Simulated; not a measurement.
# Re2Ti2, r2SCAN with spin-orbit coupling: a self-consistent calculation at fixed positions

Program: an electronic-structure code (development build), plane waves with its own PAW datasets. The cell is strained, with displaced atoms. It was generated, and needn't be a real material.

## Input

Lengths are in Å, energies in eV and positions fractional. Keys for the starting density, mixing and convergence are left out.

```yaml
crystal:
  lattice:
    - [6.370803, -0.041204, -0.003561]
    - [-0.020602, 3.184607, -0.011463]
    - [-0.001781, -0.011463, 3.181124]
  atoms:
    - { symbol: Re, position: [0.997302, 0.041672, 0.99733], spin: 2, spin_axis: [-0.00056, -0.0036, 0.99999] }
    - { symbol: Re, position: [0.485083, 0.991271, 0.034328], spin: -2, spin_axis: [-0.00056, -0.0036, 0.99999] }
    - { symbol: Ti, position: [0.247598, 0.456084, 0.511113], spin: 1, spin_axis: [-0.00056, -0.0036, 0.99999] }
    - { symbol: Ti, position: [0.754259, 0.561579, 0.449235], spin: -1, spin_axis: [-0.00056, -0.0036, 0.99999] }
kpoints:
  mp_grid: { grid: [3, 6, 6], shift: [0.5, 0.5, 0.0] }
magnetization:
  noncollinear: true
  spin_orbit: true
scf:
  occupations: { method: gaussian, width: 0.0112 }
hamiltonian:
  pseudopotentials: { kind: paw_fr }
  xc: r2scan
basis:
  ecutwfc: 500
```

## Result

- Free energy: -26720.9745 eV per cell, -6680.2436 eV per atom (its zero depends on the PAW datasets)
- Energy extrapolated to zero smearing: -26720.9744 eV per cell
- Valence electrons: 54
- k-points at the start of the run: 108
- Spin: spinor wavefunctions, with every site's spin moment under 0.01 μB

Electrons near each atom are the smooth valence density's integral over a sphere (radii in Å: Re 1.40, Ti 1.40). The spheres may overlap, only waves up to 11 Å⁻¹ are summed, and the values aren't ionic charges.

| Atom | Electrons |
|---|---|
| Re 1 | 13.69 |
| Re 2 | 13.64 |
| Ti 3 | 11.23 |
| Ti 4 | 11.12 |

Long-wave Fourier components of the smooth valence density, as its integral over the cell times exp(-iG·r), in electrons:

| h k l | d, Å | Re | Im |
|---|---|---|---|
| 1 0 0 | 6.370 | 0.50 | -1.01 |
| 2 0 0 | 3.185 | 2.12 | 2.12 |
| 0 1 0 | 3.184 | 2.81 | -1.01 |
| 0 0 1 | 3.181 | 2.44 | -3.63 |
| 1 -1 0 | 2.863 | 4.02 | 2.08 |
| 1 0 -1 | 2.847 | -2.60 | -1.97 |
| 1 0 1 | 2.845 | 2.47 | 1.51 |
| 1 1 0 | 2.834 | -4.96 | -2.73 |
| 2 -1 0 | 2.267 | 21.6 | 2.84 |
| 0 1 -1 | 2.259 | 20.2 | -1.74 |
| 2 0 -1 | 2.252 | 21.2 | 0.83 |
| 2 0 1 | 2.249 | 21.9 | 1.35 |
| 0 1 1 | 2.242 | 21.6 | -1.48 |
| 2 1 0 | 2.237 | 20.8 | -0.60 |

This state isn't known to be the ground state.
